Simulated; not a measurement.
# Cu2I4, a composed functional: a self-consistent calculation at fixed positions

Program: an electronic-structure code (development build), plane waves with its own PAW datasets. The cell is a known structure type with other elements put in, at an estimated volume. It was generated, and needn't be a real material.

## Input

Lengths are in Å, energies in eV and positions fractional. Keys for the starting density, mixing and convergence are left out.

```yaml
crystal:
  lattice:
    - [4.16950892, 0.0, 0.0]
    - [0.0, 4.16950892, 0.0]
    - [0.0, 0.0, 11.86640303]
  atoms:
    - { symbol: Cu, position: [0.25, 0.75, 0.25] }
    - { symbol: Cu, position: [0.75, 0.25, 0.75] }
    - { symbol: I, position: [0.25, 0.25, 0.3898] }
    - { symbol: I, position: [0.25, 0.25, 0.8898] }
    - { symbol: I, position: [0.75, 0.75, 0.6102] }
    - { symbol: I, position: [0.75, 0.75, 0.1102] }
kpoints:
  mp_grid: { grid: [4, 4, 2], shift: [0.0, 0.0, 0.0] }
magnetization:
  spin_polarized: false
scf:
  occupations: { method: fermi_dirac }
  lower_state_search: "off"
hamiltonian:
  pseudopotentials: { kind: paw }
  xc:
    exchange: { pbe: { weight: 1.0, kappa: 1.115, mu: 0.1986 } }
    correlation: pbesol
basis:
  ecutwfc: 420
```

## Result

- Free energy: -43281.2528 eV per cell, -7213.5421 eV per atom (its zero depends on the PAW datasets)
- Energy extrapolated to zero smearing: -43281.1373 eV per cell
- Valence electrons: 106
- k-points at the start of the run: 12
- Spin: not polarised

Electrons near each atom are the smooth valence density's integral over a sphere (radii in Å: Cu 1.40, I 1.40). The spheres may overlap, only waves up to 11 Å⁻¹ are summed, and the values aren't ionic charges.

| Atom | Electrons |
|---|---|
| Cu 1 | 18.31 |
| Cu 2 | 18.31 |
| I 3 | 15.07 |
| I 4 | 15.07 |
| I 5 | 15.07 |
| I 6 | 15.07 |

Long-wave Fourier components of the smooth valence density, as its integral over the cell times exp(-iG·r), in electrons:

| h k l | d, Å | Re | Im |
|---|---|---|---|
| 0 0 2 | 5.933 | -24.3 | 0.00 |
| 0 1 1 | 3.934 | 32.0 | 0.00 |
| 0 1 -1 | 3.934 | -32.0 | 0.00 |
| 1 0 1 | 3.934 | -32.0 | 0.00 |
| 1 0 -1 | 3.934 | 32.0 | 0.00 |
| 0 1 2 | 3.411 | 43.9 | 0.00 |
| 0 1 -2 | 3.411 | -43.9 | 0.00 |
| 1 0 2 | 3.411 | 43.9 | 0.00 |
| 1 0 -2 | 3.411 | -43.9 | 0.00 |
| 0 0 4 | 2.967 | -8.36 | 0.00 |
| 1 1 0 | 2.948 | -10.9 | 0.00 |
| 1 -1 0 | 2.948 | 10.9 | 0.00 |
| 0 1 3 | 2.870 | -28.5 | 0.00 |
| 0 1 -3 | 2.870 | 28.5 | 0.00 |

This state isn't known to be the ground state.
